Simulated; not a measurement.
# Br8Pb4, r2SCAN with spin-orbit coupling: a self-consistent calculation at fixed positions

Program: an electronic-structure code (development build), plane waves with its own PAW datasets. The cell matches entry 1530324 of the Crystallography Open Database, at 0.975 times its volume per atom.

## Input

Lengths are in Å, energies in eV and positions fractional. Keys for the starting density, mixing and convergence are left out.

```yaml
crystal:
  lattice:
    - [7.990367, 0.0, 0.0]
    - [0.0, 9.458755, 0.0]
    - [0.0, 0.0, 4.691602]
  atoms:
    - { symbol: Br, position: [0.8576, 0.0778, 0.25] }
    - { symbol: Br, position: [0.1424, 0.9222, 0.75] }
    - { symbol: Br, position: [0.3576, 0.4222, 0.25] }
    - { symbol: Br, position: [0.6424, 0.5778, 0.75] }
    - { symbol: Br, position: [0.4807, 0.8376, 0.25] }
    - { symbol: Br, position: [0.5193, 0.1624, 0.75] }
    - { symbol: Br, position: [0.9807, 0.6624, 0.25] }
    - { symbol: Br, position: [0.0193, 0.3376, 0.75] }
    - { symbol: Pb, position: [0.2657, 0.0884, 0.25] }
    - { symbol: Pb, position: [0.7343, 0.9116, 0.75] }
    - { symbol: Pb, position: [0.7657, 0.4116, 0.25] }
    - { symbol: Pb, position: [0.2343, 0.5884, 0.75] }
kpoints:
  mp_grid: { grid: [3, 2, 4], shift: [0.0, 0.5, 0.5] }
magnetization:
  noncollinear: true
  spin_orbit: true
scf:
  occupations: { method: fermi_dirac }
hamiltonian:
  pseudopotentials: { kind: paw_fr }
  xc: r2scan
basis:
  ecutwfc: 500
```

## Result

- Free energy: -69876.8540 eV per cell, -5823.0712 eV per atom (its zero depends on the PAW datasets)
- Energy extrapolated to zero smearing: -69876.8540 eV per cell
- Valence electrons: 112
- k-points at the start of the run: 4
- Spin: spinor wavefunctions, with every site's spin moment under 0.01 μB

Electrons near each atom are the smooth valence density's integral over a sphere (radii in Å: Br 1.40, Pb 1.40). The spheres may overlap, only waves up to 11 Å⁻¹ are summed, and the values aren't ionic charges.

| Atom | Electrons |
|---|---|
| Br 1 | 6.11 |
| Br 2 | 6.11 |
| Br 3 | 6.11 |
| Br 4 | 6.11 |
| Br 5 | 6.08 |
| Br 6 | 6.08 |
| Br 7 | 6.08 |
| Br 8 | 6.08 |
| Pb 9 | 11.78 |
| Pb 10 | 11.78 |
| Pb 11 | 11.78 |
| Pb 12 | 11.78 |

Long-wave Fourier components of the smooth valence density, as its integral over the cell times exp(-iG·r), in electrons:

| h k l | d, Å | Re | Im |
|---|---|---|---|
| 1 1 0 | 6.104 | -3.12 | 0.00 |
| 1 -1 0 | 6.104 | -3.12 | 0.00 |
| 0 2 0 | 4.729 | 20.5 | 0.00 |
| 0 1 1 | 4.203 | -13.6 | 0.00 |
| 0 1 -1 | 4.203 | 13.6 | 0.00 |
| 1 2 0 | 4.070 | -20.7 | 0.00 |
| 1 -2 0 | 4.070 | 20.7 | 0.00 |
| 2 0 0 | 3.995 | -23.8 | 0.00 |
| 1 1 1 | 3.720 | -20.2 | 0.00 |
| 1 1 -1 | 3.720 | 20.2 | 0.00 |
| 1 -1 1 | 3.720 | -20.2 | 0.00 |
| 1 -1 -1 | 3.720 | 20.2 | 0.00 |
| 2 1 0 | 3.680 | 7.61 | 0.00 |
| 2 -1 0 | 3.680 | -7.61 | 0.00 |

This state isn't known to be the ground state.
